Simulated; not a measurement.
# SnP8O6, r2SCAN: a self-consistent calculation at fixed positions

Program: an electronic-structure code (development build), plane waves with its own PAW datasets. The cell is a known structure type with other elements put in, at an estimated volume. It was generated, and needn't be a real material.

## Input

Lengths are in Å, energies in eV and positions fractional. Keys for the starting density, mixing and convergence are left out.

```yaml
crystal:
  lattice:
    - [3.008215, 5.210378, 0.0]
    - [-3.008215, 5.210378, 0.0]
    - [0.0, -3.473586, 5.603516]
  atoms:
    - { symbol: Sn, position: [0.0, 0.0, 0.0] }
    - { symbol: P, position: [0.44, 0.11, 0.33] }
    - { symbol: P, position: [0.78, 0.44, 0.33] }
    - { symbol: P, position: [0.11, 0.78, 0.33] }
    - { symbol: P, position: [0.56, 0.89, 0.67] }
    - { symbol: P, position: [0.22, 0.56, 0.67] }
    - { symbol: P, position: [0.89, 0.22, 0.67] }
    - { symbol: P, position: [0.33, 0.33, 0.99] }
    - { symbol: P, position: [0.67, 0.67, 0.01] }
    - { symbol: O, position: [0.393, 0.773, 0.249] }
    - { symbol: O, position: [0.083, 0.393, 0.249] }
    - { symbol: O, position: [0.773, 0.083, 0.249] }
    - { symbol: O, position: [0.607, 0.227, 0.751] }
    - { symbol: O, position: [0.917, 0.607, 0.751] }
    - { symbol: O, position: [0.227, 0.917, 0.751] }
kpoints:
  mp_grid: { grid: [4, 4, 3], shift: [0.0, 0.0, 0.5] }
magnetization:
  spin_polarized: false
scf:
  occupations: { method: fermi_dirac }
  lower_state_search: "off"
hamiltonian:
  pseudopotentials: { kind: paw }
  xc: r2scan
basis:
  ecutwfc: 500
```

## Result

- Free energy: -15492.2535 eV per cell, -1032.8169 eV per atom (its zero depends on the PAW datasets)
- Energy extrapolated to zero smearing: -15492.1197 eV per cell
- Valence electrons: 90
- k-points at the start of the run: 26
- Spin: not polarised

Electrons near each atom are the smooth valence density's integral over a sphere (radii in Å: Sn 1.40, P 1.39, O 0.95). The spheres may overlap, only waves up to 11 Å⁻¹ are summed, and the values aren't ionic charges.

| Atom | Electrons |
|---|---|
| Sn 1 | 12.44 |
| P 2 | 4.66 |
| P 3 | 4.66 |
| P 4 | 4.66 |
| P 5 | 4.66 |
| P 6 | 4.66 |
| P 7 | 4.66 |
| P 8 | 4.22 |
| P 9 | 4.22 |
| O 10 | 5.67 |
| O 11 | 5.67 |
| O 12 | 5.68 |
| O 13 | 5.67 |
| O 14 | 5.67 |
| O 15 | 5.68 |

Long-wave Fourier components of the smooth valence density, as its integral over the cell times exp(-iG·r), in electrons:

| h k l | d, Å | Re | Im |
|---|---|---|---|
| 0 0 1 | 5.604 | 8.73 | 0.00 |
| 1 0 0 | 4.977 | 10.3 | 0.00 |
| 0 1 0 | 4.977 | 10.3 | 0.00 |
| 1 1 -1 | 4.977 | 10.3 | 0.00 |
| 0 1 -1 | 4.428 | 8.56 | 0.00 |
| 1 0 -1 | 4.428 | 8.56 | 0.00 |
| 1 1 0 | 4.428 | 8.56 | 0.00 |
| 1 0 1 | 3.271 | 5.72 | 0.00 |
| 0 1 1 | 3.271 | 5.71 | 0.00 |
| 1 1 -2 | 3.271 | 5.72 | 0.00 |
| 1 -1 0 | 3.008 | -6.56 | 0.00 |
| 2 1 -1 | 3.008 | -6.55 | 0.00 |
| 1 2 -1 | 3.008 | -6.56 | 0.00 |
| 0 1 -2 | 2.825 | 4.00 | 0.00 |

This state isn't known to be the ground state.
